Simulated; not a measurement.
# Cr2As2S2, B3LYP: a self-consistent calculation at fixed positions

Program: an electronic-structure code (development build), plane waves with its own PAW datasets. The cell is a known structure type with other elements put in, at an estimated volume. It was generated, and needn't be a real material.

## Input

Lengths are in Å, energies in eV and positions fractional. Keys for the starting density, mixing and convergence are left out.

```yaml
crystal:
  lattice:
    - [4.7228621, 0.0, 0.0]
    - [0.0, 5.67169899, 0.0]
    - [0.0, 0.0, 3.49683716]
  atoms:
    - { symbol: Cr, position: [0.2806, 0.0, 0.0], spin: 3.0 }
    - { symbol: Cr, position: [0.7194, 0.5, 0.5], spin: 3.0 }
    - { symbol: As, position: [0.0412, 0.374, 0.0] }
    - { symbol: As, position: [0.9588, 0.874, 0.5] }
    - { symbol: S, position: [0.454, 0.6337, 0.0] }
    - { symbol: S, position: [0.546, 0.1337, 0.5] }
kpoints:
  mp_grid: { grid: [1, 1, 2], shift: [0, 0, 0] }
magnetization:
  spin_polarized: true
scf:
  occupations: { method: gaussian, width: 0.0147 }
hamiltonian:
  pseudopotentials: { kind: paw }
  xc: b3lyp
basis:
  ecutwfc: 420
```

## Result

The hybrid ran on the mesh above. Its free energy and density were then corrected to a 4×3×5 mesh, by adding the change that a BLYP run showed between the two meshes.

- Free energy: -18313.1057 eV per cell, -3052.1843 eV per atom (its zero depends on the PAW datasets)
- Valence electrons: 70
- k-points at the start of the run: 2
- Spin: collinear
- Total spin moment of the cell: about 5.5 μB

Electrons near each atom are the smooth valence density's integral over a sphere (radii in Å: Cr 1.40, As 1.40, S 1.32). The spheres may overlap, only waves up to 11 Å⁻¹ are summed, and the values aren't ionic charges. The spin moments are the program's own, from other spheres that don't overlap.

| Atom | Electrons | Spin moment, μB |
|---|---|---|
| Cr 1 | 13.95 | 2.41 |
| Cr 2 | 13.95 | 2.41 |
| As 3 | 14.28 | -0.11 |
| As 4 | 14.28 | -0.11 |
| S 5 | 5.66 | -0.10 |
| S 6 | 5.66 | -0.10 |

Long-wave Fourier components of the smooth valence density, as its integral over the cell times exp(-iG·r), in electrons:

| h k l | d, Å | Re | Im |
|---|---|---|---|
| 1 0 0 | 4.723 | 11.6 | 0.00 |
| 1 1 0 | 3.629 | -2.70 | -15.4 |
| 1 -1 0 | 3.629 | 2.70 | -15.4 |
| 0 1 1 | 2.977 | 1.24 | -10.4 |
| 0 1 -1 | 2.977 | 1.24 | -10.4 |
| 0 2 0 | 2.836 | 17.3 | 14.6 |
| 1 0 1 | 2.810 | 0.00 | -23.9 |
| 1 0 -1 | 2.810 | 0.00 | -23.9 |
| 1 1 1 | 2.518 | -12.8 | -14.8 |
| 1 1 -1 | 2.518 | -12.8 | -14.8 |
| 1 -1 1 | 2.518 | -12.8 | 14.8 |
| 1 -1 -1 | 2.518 | -12.8 | 14.8 |
| 1 2 0 | 2.431 | -2.88 | 19.9 |
| 1 -2 0 | 2.431 | -2.88 | -19.9 |

This state isn't known to be the ground state. A hybrid can settle in a wrong state on a partly filled d or f shell, so these values are doubtful.
